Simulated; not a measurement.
# N4PtNa2, Hartree-Fock: a self-consistent calculation at fixed positions

Program: an electronic-structure code (development build), plane waves with its own PAW datasets. The cell is a known structure type with other elements put in, at an estimated volume. It was generated, and needn't be a real material.

## Input

Lengths are in Å, energies in eV and positions fractional. Keys for the starting density, mixing and convergence are left out.

```yaml
crystal:
  lattice:
    - [-2.728318, 2.728318, 3.52041]
    - [2.728318, -2.728318, 3.52041]
    - [2.728318, 2.728318, -3.52041]
  atoms:
    - { symbol: "N", position: [0.214, 0.214, 0.428] }
    - { symbol: "N", position: [0.214, 0.786, 0.0] }
    - { symbol: "N", position: [0.786, 0.786, 0.572] }
    - { symbol: "N", position: [0.786, 0.214, 0.0] }
    - { symbol: Pt, position: [0.0, 0.0, 0.0] }
    - { symbol: Na, position: [0.75, 0.25, 0.5] }
    - { symbol: Na, position: [0.25, 0.75, 0.5] }
kpoints:
  mp_grid: { grid: [3, 3, 3], shift: [0, 0, 0] }
magnetization:
  spin_polarized: false
scf:
  occupations: { method: cold, width: 0.0221 }
hamiltonian:
  pseudopotentials: { kind: paw }
  xc: hf
basis:
  ecutwfc: 420
```

## Result

The hybrid ran on the mesh above. Its free energy and density were then corrected to a 4×4×5 mesh, by adding the change that a PBE run showed between the two meshes.

- Free energy: -16832.5347 eV per cell, -2404.6478 eV per atom (its zero depends on the PAW datasets)
- Valence electrons: 56
- k-points at the start of the run: 6
- Spin: not polarised

Electrons near each atom are the smooth valence density's integral over a sphere (radii in Å: N 1.02, Pt 1.40, Na 1.40). The spheres may overlap, only waves up to 11 Å⁻¹ are summed, and the values aren't ionic charges.

| Atom | Electrons |
|---|---|
| N 1 | 5.14 |
| N 2 | 5.14 |
| N 3 | 5.14 |
| N 4 | 5.14 |
| Pt 5 | 20.27 |
| Na 6 | 8.27 |
| Na 7 | 8.27 |

Long-wave Fourier components of the smooth valence density, as its integral over the cell times exp(-iG·r), in electrons:

| h k l | d, Å | Re | Im |
|---|---|---|---|
| 1 0 -1 | 4.313 | 17.1 | 0.00 |
| 0 1 0 | 4.313 | 17.1 | 0.00 |
| 0 1 -1 | 4.313 | 17.1 | 0.00 |
| 1 0 0 | 4.313 | 17.1 | 0.00 |
| 1 -1 0 | 3.858 | -0.93 | 0.00 |
| 0 0 1 | 3.858 | -0.93 | 0.00 |
| 1 1 -1 | 3.520 | 13.2 | 0.00 |
| 1 -1 1 | 2.728 | 11.2 | 0.00 |
| 1 -1 -1 | 2.728 | 11.2 | 0.00 |
| 0 2 -1 | 2.601 | 22.2 | 0.00 |
| 1 1 -2 | 2.601 | 22.2 | 0.00 |
| 2 0 -1 | 2.601 | 22.2 | 0.00 |
| 1 1 0 | 2.601 | 22.2 | 0.00 |
| 2 -1 -1 | 2.306 | 5.79 | 0.00 |

This state isn't known to be the ground state.
